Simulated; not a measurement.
# Te4V3, a composed functional: a self-consistent calculation at fixed positions

Program: an electronic-structure code (development build), plane waves with its own PAW datasets. The cell is strained, with displaced atoms. It was generated, and needn't be a real material.

## Input

Lengths are in Å, energies in eV and positions fractional. Keys for the starting density, mixing and convergence are left out.

```yaml
crystal:
  lattice:
    - [0.001461, 3.644364, 0.016106]
    - [7.00161, -1.81941, 0.029285]
    - [2.983963, -0.024638, -5.901461]
  atoms:
    - { symbol: Te, position: [0.104981, 0.21118, 0.551426] }
    - { symbol: Te, position: [0.914326, 0.781863, 0.449902] }
    - { symbol: V, position: [0.976968, 0.973549, 0.020706] }
    - { symbol: Te, position: [0.64596, 0.282714, 0.026227] }
    - { symbol: Te, position: [0.388593, 0.75032, 0.9631] }
    - { symbol: V, position: [0.261011, 0.51665, 0.700874] }
    - { symbol: V, position: [0.7321, 0.496162, 0.284639] }
kpoints:
  mp_grid: { grid: [3, 2, 2], shift: [0, 0, 0] }
magnetization:
  spin_polarized: false
scf:
  occupations: { method: gaussian, width: 0.011 }
hamiltonian:
  pseudopotentials: { kind: paw }
  xc:
    exchange: pbe
    correlation: pbe
    exx: { coeff: 0.208, omega: 0.161 }
basis:
  ecutwfc: 420
```

## Result

The hybrid ran on the mesh above. Its free energy and density were then corrected to a 5×3×3 mesh, by adding the change that a PBE run showed between the two meshes.

- Free energy: -36669.0797 eV per cell, -5238.4400 eV per atom (its zero depends on the PAW datasets)
- Valence electrons: 103
- k-points at the start of the run: 8
- Spin: not polarised

Electrons near each atom are the smooth valence density's integral over a sphere (radii in Å: Te 1.40, V 1.40). The spheres may overlap, only waves up to 11 Å⁻¹ are summed, and the values aren't ionic charges.

| Atom | Electrons |
|---|---|
| Te 1 | 14.21 |
| Te 2 | 14.32 |
| V 3 | 12.32 |
| Te 4 | 14.24 |
| Te 5 | 14.35 |
| V 6 | 12.16 |
| V 7 | 12.13 |

Long-wave Fourier components of the smooth valence density, as the integral over the cell of the density times exp(-iG·r), in electrons:

| h k l | d, Å | Re | Im |
|---|---|---|---|
| 0 1 0 | 6.266 | -8.31 | 3.28 |
| 0 0 1 | 5.917 | 6.15 | -0.76 |
| 0 1 1 | 5.779 | 10.5 | 1.03 |
| 0 1 -1 | 3.578 | 5.90 | 1.69 |
| 1 0 0 | 3.504 | 10.3 | 1.83 |
| 1 -1 0 | 3.495 | 11.3 | -1.35 |
| 0 2 1 | 3.486 | 8.42 | 6.23 |
| 0 1 2 | 3.305 | 6.78 | 0.21 |
| 1 -1 -1 | 3.201 | 6.16 | 2.35 |
| 1 0 1 | 3.182 | 3.24 | 2.87 |
| 0 2 0 | 3.133 | -11.3 | 4.68 |
| 0 0 2 | 2.959 | 25.7 | -2.40 |
| 0 2 2 | 2.889 | -39.3 | 1.96 |
| 1 0 -1 | 2.872 | -39.3 | 5.64 |

This state isn't known to be the ground state.
